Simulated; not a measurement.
# AlSe, r2SCAN50: a self-consistent calculation at fixed positions

Program: an electronic-structure code (development build), plane waves with its own PAW datasets. The cell is a known structure type with other elements put in, then strained and with its atoms displaced. It was generated, and needn't be a real material.

## Input

Lengths are in Å, energies in eV and positions fractional. Keys for the starting density, mixing and convergence are left out.

```yaml
crystal:
  lattice:
    - [4.026643, 2.307415, 3.368081]
    - [-4.009941, 2.252825, 3.385563]
    - [-0.038925, -4.58969, 3.396886]
  atoms:
    - { symbol: Al, position: [0.182033, 0.254794, 0.227276] }
    - { symbol: Se, position: [0.748462, 0.814843, 0.802434] }
kpoints:
  mp_grid: { grid: [2, 2, 2], shift: [0, 0, 0] }
magnetization:
  spin_polarized: false
scf:
  occupations: { method: fermi_dirac }
hamiltonian:
  pseudopotentials: { kind: paw }
  xc: r2scan50
basis:
  ecutwfc: 500
```

## Result

The hybrid ran on the mesh above. Its free energy and density were then corrected to a 3×3×3 mesh, by adding the change that an r2SCAN run showed between the two meshes.

- Free energy: -6011.3922 eV per cell, -3005.6961 eV per atom (its zero depends on the PAW datasets)
- Valence electrons: 19
- k-points at the start of the run: 8
- Spin: not polarised

Electrons near each atom are the smooth valence density's integral over a sphere (radii in Å: Al 1.40, Se 1.40). The spheres may overlap, only waves up to 11 Å⁻¹ are summed, and the values aren't ionic charges.

| Atom | Electrons |
|---|---|
| Al 1 | 1.32 |
| Se 2 | 14.60 |

Long-wave Fourier components of the smooth valence density, as its integral over the cell times exp(-iG·r), in electrons:

| h k l | d, Å | Re | Im |
|---|---|---|---|
| 1 0 0 | 5.732 | 0.48 | 13.0 |
| 0 1 0 | 5.706 | 5.64 | 11.7 |
| 0 0 1 | 5.704 | 4.92 | 12.3 |
| 0 1 1 | 4.117 | -10.5 | 8.60 |
| 1 0 1 | 4.086 | -13.0 | 3.57 |
| 1 1 0 | 4.071 | -12.5 | 4.57 |
| 1 -1 0 | 4.018 | 12.3 | 5.47 |
| 1 0 -1 | 4.002 | 12.9 | 4.49 |
| 0 1 -1 | 3.956 | 13.5 | -1.13 |
| 1 1 1 | 3.383 | -7.99 | -8.06 |
| 1 -1 -1 | 3.306 | 7.54 | -7.80 |
| 1 -1 1 | 3.264 | -0.67 | 10.8 |
| 1 1 -1 | 3.248 | 0.90 | 10.7 |
| 2 0 0 | 2.866 | -10.5 | -0.46 |

A later search on this cell and these settings reached a state 34 meV per atom lower, so the state above isn't the ground state.
